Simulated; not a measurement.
# SrEr2CoO5, PBE: a self-consistent calculation at fixed positions

Program: an electronic-structure code (development build), plane waves with its own PAW datasets. The cell is a known structure type with other elements put in, at an estimated volume. It was generated, and needn't be a real material.

## Input

Lengths are in Å, energies in eV and positions fractional. Keys for the starting density, mixing and convergence are left out.

```yaml
crystal:
  lattice:
    - [0.0, 5.76691, 0.0]
    - [3.732, 0.0, 0.0]
    - [1.866, 2.883455, -5.707442]
  atoms:
    - { symbol: Sr, position: [0.0, 0.0, 0.0] }
    - { symbol: Er, position: [0.7038, 0.2038, 0.5924] }
    - { symbol: Er, position: [0.2962, 0.7962, 0.4076] }
    - { symbol: Co, position: [0.5, 0.5, 0.0] }
    - { symbol: O, position: [0.5, 0.0, 0.0] }
    - { symbol: O, position: [0.107, 0.348, 0.304] }
    - { symbol: O, position: [0.589, 0.348, 0.304] }
    - { symbol: O, position: [0.893, 0.652, 0.696] }
    - { symbol: O, position: [0.411, 0.652, 0.696] }
kpoints:
  mp_grid: { grid: [4, 5, 3], shift: [0.5, 0.0, 0.5] }
magnetization:
  spin_polarized: false
scf:
  occupations: { method: methfessel_paxton, width: 0.2457 }
  lower_state_search: "off"
hamiltonian:
  pseudopotentials: { kind: paw }
  xc: pbe
basis:
  ecutwfc: 420
```

## Result

- Free energy: -35688.1667 eV per cell, -3965.3519 eV per atom (its zero depends on the PAW datasets)
- Energy extrapolated to zero smearing: -35688.1051 eV per cell
- Valence electrons: 101
- k-points at the start of the run: 30
- Spin: not polarised

Electrons near each atom are the smooth valence density's integral over a sphere (radii in Å: Sr 1.40, Er 1.40, Co 1.39, O 0.95). The spheres may overlap, only waves up to 11 Å⁻¹ are summed, and the values aren't ionic charges.

| Atom | Electrons |
|---|---|
| Sr 1 | 7.93 |
| Er 2 | 20.17 |
| Er 3 | 20.17 |
| Co 4 | 17.06 |
| O 5 | 5.75 |
| O 6 | 5.63 |
| O 7 | 5.63 |
| O 8 | 5.63 |
| O 9 | 5.63 |

Long-wave Fourier components of the smooth valence density, as its integral over the cell times exp(-iG·r), in electrons:

| h k l | d, Å | Re | Im |
|---|---|---|---|
| 0 0 1 | 5.707 | -10.9 | 0.00 |
| 1 0 0 | 5.147 | -24.7 | 0.00 |
| 1 0 1 | 5.147 | -24.7 | 0.00 |
| 0 1 0 | 3.547 | -5.37 | 0.00 |
| 0 1 1 | 3.547 | -5.37 | 0.00 |
| 1 0 2 | 3.176 | 11.5 | 0.00 |
| 1 0 -1 | 3.176 | 11.5 | 0.00 |
| 1 1 1 | 3.133 | -16.0 | 0.00 |
| 1 -1 0 | 3.133 | -16.0 | 0.00 |
| 2 0 1 | 2.884 | 31.7 | 0.00 |
| 0 0 2 | 2.854 | 18.4 | 0.00 |
| 1 1 0 | 2.747 | 34.5 | 0.00 |
| 1 1 2 | 2.747 | 34.5 | 0.00 |
| 1 -1 1 | 2.747 | 34.5 | 0.00 |

This state isn't known to be the ground state.
